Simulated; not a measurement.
# Cl6Be2, a composed functional: a self-consistent calculation at fixed positions

Program: an electronic-structure code (development build), plane waves with its own PAW datasets. The cell is a known structure type with other elements put in, then strained and with its atoms displaced. It was generated, and needn't be a real material.

## Input

Lengths are in Å, energies in eV and positions fractional. Keys for the starting density, mixing and convergence are left out.

```yaml
crystal:
  lattice:
    - [6.78207, 0.246446, -0.026273]
    - [-3.177607, 5.68745, -0.200098]
    - [-0.014998, -0.140556, 3.887021]
  atoms:
    - { symbol: Cl, position: [0.388062, 0.310166, 0.254773] }
    - { symbol: Cl, position: [0.093029, 0.39518, 0.737369] }
    - { symbol: Cl, position: [0.699008, 0.096951, 0.246267] }
    - { symbol: Cl, position: [0.604398, 0.699548, 0.745836] }
    - { symbol: Cl, position: [0.921325, 0.609391, 0.246652] }
    - { symbol: Cl, position: [0.301563, 0.911441, 0.757656] }
    - { symbol: Be, position: [0.336606, 0.666181, 0.249269] }
    - { symbol: Be, position: [0.673869, 0.332603, 0.774467] }
kpoints:
  mp_grid: { grid: [3, 3, 5], shift: [0.5, 0.0, 0.5] }
magnetization:
  spin_polarized: false
scf:
  occupations: { method: gaussian, width: 0.1625 }
  lower_state_search: "off"
hamiltonian:
  pseudopotentials: { kind: paw }
  xc: { exchange: { rpbe: 0.26, pbe: 0.74 }, correlation: pbe }
basis:
  ecutwfc: 420
```

## Result

- Free energy: -6668.9524 eV per cell, -833.6191 eV per atom (its zero depends on the PAW datasets)
- Energy extrapolated to zero smearing: -6668.8814 eV per cell
- Valence electrons: 46
- k-points at the start of the run: 23
- Spin: not polarised

Electrons near each atom are the smooth valence density's integral over a sphere (radii in Å: Cl 1.28, Be 1.31). The spheres may overlap, only waves up to 11 Å⁻¹ are summed, and the values aren't ionic charges.

| Atom | Electrons |
|---|---|
| Cl 1 | 6.10 |
| Cl 2 | 6.10 |
| Cl 3 | 6.12 |
| Cl 4 | 6.11 |
| Cl 5 | 6.10 |
| Cl 6 | 6.11 |
| Be 7 | 1.11 |
| Be 8 | 1.08 |

Long-wave Fourier components of the smooth valence density, as its integral over the cell times exp(-iG·r), in electrons:

| h k l | d, Å | Re | Im |
|---|---|---|---|
| 1 0 0 | 6.037 | -3.95 | -0.63 |
| 0 1 0 | 5.788 | -4.48 | 0.00 |
| 1 -1 0 | 5.666 | -4.42 | 0.48 |
| 0 0 1 | 3.879 | -0.06 | -0.04 |
| 1 1 0 | 3.462 | -7.67 | 0.41 |
| 2 -1 0 | 3.384 | -8.24 | -0.88 |
| 0 1 -1 | 3.336 | 6.58 | -0.07 |
| 1 0 -1 | 3.326 | -6.00 | 0.50 |
| 1 -2 0 | 3.252 | -7.75 | -0.30 |
| 1 -1 1 | 3.250 | -6.12 | -0.40 |
| 1 0 1 | 3.204 | 5.56 | -0.08 |
| 1 -1 -1 | 3.154 | 5.24 | -0.58 |
| 0 1 1 | 3.120 | -5.43 | 0.50 |
| 2 0 0 | 3.018 | -1.11 | -0.16 |

This state isn't known to be the ground state.
